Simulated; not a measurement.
# OsS2Cr, a composed functional: a self-consistent calculation at fixed positions

Program: an electronic-structure code (development build), plane waves with its own PAW datasets. The cell is a known structure type with other elements put in, at an estimated volume. It was generated, and needn't be a real material.

## Input

Lengths are in Å, energies in eV and positions fractional. Keys for the starting density, mixing and convergence are left out.

```yaml
crystal:
  lattice:
    - [4.132125, 0.0, 0.0]
    - [0.0, 4.132125, 0.0]
    - [0.0, 0.0, 4.05314]
  atoms:
    - { symbol: Os, position: [0.5, 0.5, 0.0] }
    - { symbol: S, position: [0.0, 0.5, 0.5] }
    - { symbol: S, position: [0.5, 0.0, 0.5] }
    - { symbol: Cr, position: [0.0, 0.0, 0.0] }
kpoints:
  mp_grid: { grid: [3, 3, 3], shift: [0, 0, 0] }
magnetization:
  spin_polarized: false
scf:
  occupations: { method: fermi_dirac, width: 0.0326 }
hamiltonian:
  pseudopotentials: { kind: paw }
  xc:
    exchange: pbe
    correlation: pbe
    exx: { coeff: 0.319, omega: 0.162 }
basis:
  ecutwfc: 420
```

## Result

The hybrid ran on the mesh above. Its free energy and density were then corrected to a 4×4×5 mesh, by adding the change that a PBE run showed between the two meshes.

- Free energy: -16561.1849 eV per cell, -4140.2962 eV per atom (its zero depends on the PAW datasets)
- Valence electrons: 42
- k-points at the start of the run: 6
- Spin: not polarised

Electrons near each atom are the smooth valence density's integral over a sphere (radii in Å: Os 1.40, S 1.32, Cr 1.40). The spheres may overlap, only waves up to 11 Å⁻¹ are summed, and the values aren't ionic charges.

| Atom | Electrons |
|---|---|
| Os 1 | 14.43 |
| S 2 | 5.14 |
| S 3 | 5.14 |
| Cr 4 | 12.73 |

Long-wave Fourier components of the smooth valence density, as its integral over the cell times exp(-iG·r), in electrons:

| h k l | d, Å | Re | Im |
|---|---|---|---|
| 0 1 0 | 4.132 | -0.69 | 0.00 |
| 1 0 0 | 4.132 | -0.69 | 0.00 |
| 0 0 1 | 4.053 | 14.8 | 0.00 |
| 1 1 0 | 2.922 | 13.0 | 0.00 |
| 1 -1 0 | 2.922 | 13.0 | 0.00 |
| 0 1 1 | 2.893 | 0.24 | 0.00 |
| 0 1 -1 | 2.893 | 0.24 | 0.00 |
| 1 0 1 | 2.893 | 0.24 | 0.00 |
| 1 0 -1 | 2.893 | 0.24 | 0.00 |
| 1 1 1 | 2.370 | 17.4 | 0.00 |
| 1 1 -1 | 2.370 | 17.4 | 0.00 |
| 1 -1 1 | 2.370 | 17.4 | 0.00 |
| 1 -1 -1 | 2.370 | 17.4 | 0.00 |
| 0 2 0 | 2.066 | 13.9 | 0.00 |

A later search on this cell and these settings reached a state 9.9 meV per atom lower, so the state above isn't the ground state.
